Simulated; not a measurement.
# Pb2Ag2I2C2, r2SCAN: a self-consistent calculation at fixed positions

Program: an electronic-structure code (development build), plane waves with its own PAW datasets. The cell is a known structure type with other elements put in, at an estimated volume. It was generated, and needn't be a real material.

## Input

Lengths are in Å, energies in eV and positions fractional. Keys for the starting density, mixing and convergence are left out.

```yaml
crystal:
  lattice:
    - [4.14656, 0.0, 0.0]
    - [0.0, 4.14656, 0.0]
    - [0.0, 0.0, 11.530373]
  atoms:
    - { symbol: Pb, position: [0.25, 0.25, 0.8912] }
    - { symbol: Pb, position: [0.75, 0.75, 0.1088] }
    - { symbol: Ag, position: [0.25, 0.25, 0.3447] }
    - { symbol: Ag, position: [0.75, 0.75, 0.6553] }
    - { symbol: I, position: [0.25, 0.25, 0.596] }
    - { symbol: I, position: [0.75, 0.75, 0.404] }
    - { symbol: C, position: [0.75, 0.25, 0.0] }
    - { symbol: C, position: [0.25, 0.75, 0.0] }
kpoints:
  mp_grid: { grid: [4, 4, 2], shift: [0.0, 0.0, 0.5] }
magnetization:
  spin_polarized: false
scf:
  occupations: { method: fermi_dirac }
  lower_state_search: "off"
hamiltonian:
  pseudopotentials: { kind: paw }
  xc: r2scan
basis:
  ecutwfc: 500
```

## Result

- Free energy: -54600.3335 eV per cell, -6825.0417 eV per atom (its zero depends on the PAW datasets)
- Energy extrapolated to zero smearing: -54600.2925 eV per cell
- Valence electrons: 108
- k-points at the start of the run: 6
- Spin: not polarised

Electrons near each atom are the smooth valence density's integral over a sphere (radii in Å: Pb 1.40, Ag 1.40, I 1.40, C 1.06). The spheres may overlap, only waves up to 11 Å⁻¹ are summed, and the values aren't ionic charges.

| Atom | Electrons |
|---|---|
| Pb 1 | 12.06 |
| Pb 2 | 12.06 |
| Ag 3 | 17.89 |
| Ag 4 | 17.89 |
| I 5 | 15.15 |
| I 6 | 15.15 |
| C 7 | 3.38 |
| C 8 | 3.38 |

Long-wave Fourier components of the smooth valence density, as its integral over the cell times exp(-iG·r), in electrons:

| h k l | d, Å | Re | Im |
|---|---|---|---|
| 0 0 1 | 11.530 | -19.1 | 0.00 |
| 0 0 2 | 5.765 | 9.51 | 0.00 |
| 0 1 1 | 3.902 | 1.43 | 0.00 |
| 0 1 -1 | 3.902 | -1.43 | 0.00 |
| 1 0 1 | 3.902 | 1.43 | 0.00 |
| 1 0 -1 | 3.902 | -1.43 | 0.00 |
| 0 0 3 | 3.844 | 31.5 | 0.00 |
| 0 1 2 | 3.366 | 21.0 | 0.00 |
| 0 1 -2 | 3.366 | -21.0 | 0.00 |
| 1 0 2 | 3.366 | 21.0 | 0.00 |
| 1 0 -2 | 3.366 | -21.0 | 0.00 |
| 1 1 0 | 2.932 | -54.8 | 0.00 |
| 1 -1 0 | 2.932 | 54.8 | 0.00 |
| 0 0 4 | 2.883 | -41.5 | 0.00 |

This state isn't known to be the ground state.
